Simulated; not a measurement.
# SbO, a composed functional: a self-consistent calculation at fixed positions

Program: an electronic-structure code (development build), plane waves with its own PAW datasets. The system is an isolated atom, molecule or cluster in a periodic box.

## Input

Lengths are in Å, energies in eV and positions fractional. Keys for the starting density, mixing and convergence are left out.

```yaml
crystal:
  lattice:
    - [12.62839, 0.0, 0.0]
    - [0.0, 12.14589, 0.0]
    - [0.0, 0.0, 11.419549]
  atoms:
    - { symbol: Sb, position: [0.443591954, 0.46889689, 0.491929659], spin: 0.5 }
    - { symbol: O, position: [0.556408046, 0.53110311, 0.508070341], spin: 0.5 }
kpoints:
  mp_grid: { grid: [1, 1, 1], shift: [0.0, 0.0, 0.0] }
magnetization:
  spin_polarized: true
scf:
  occupations: { method: gaussian, width: 0.0394 }
hamiltonian:
  pseudopotentials: { kind: paw }
  xc: { exchange: r2scan, correlation: pbe }
basis:
  ecutwfc: 500
```

## Result

- Free energy: -7062.5352 eV per cell, -3531.2676 eV per atom (its zero depends on the PAW datasets)
- Energy extrapolated to zero smearing: -7062.5352 eV per cell
- Valence electrons: 21
- k-points at the start of the run: 1
- Spin: collinear
- Total spin moment of the cell: about 1.0 μB

Electrons near each atom are the smooth valence density's integral over a sphere (radii in Å: Sb 1.40, O 0.95). The spheres may overlap, only waves up to 11 Å⁻¹ are summed, and the values aren't ionic charges. The spin moments are the program's own, from other spheres that don't overlap.

| Atom | Electrons | Spin moment, μB |
|---|---|---|
| Sb 1 | 13.93 | 0.03 |
| O 2 | 5.86 | 0.16 |

Long-wave Fourier components of the smooth valence density, as its integral over the cell times exp(-iG·r), in electrons:

| h k l | d, Å | Re | Im |
|---|---|---|---|
| 1 0 0 | 12.628 | -19.0 | -2.76 |
| 0 1 0 | 12.146 | -19.9 | -1.54 |
| 0 0 1 | 11.419 | -20.2 | -0.40 |
| 1 1 0 | 8.754 | 16.7 | 3.95 |
| 1 -1 0 | 8.754 | 19.5 | 1.21 |
| 1 0 1 | 8.470 | 18.0 | 2.97 |
| 1 0 -1 | 8.470 | 18.6 | 2.22 |
| 0 1 1 | 8.320 | 18.9 | 1.79 |
| 0 1 -1 | 8.320 | 19.4 | 1.09 |
| 1 1 1 | 6.947 | -15.5 | -4.00 |
| 1 1 -1 | 6.947 | -16.6 | -3.43 |
| 1 -1 1 | 6.947 | -18.7 | -1.53 |
| 1 -1 -1 | 6.947 | -18.8 | -0.76 |
| 2 0 0 | 6.314 | 14.0 | 4.51 |

This state isn't known to be the ground state.
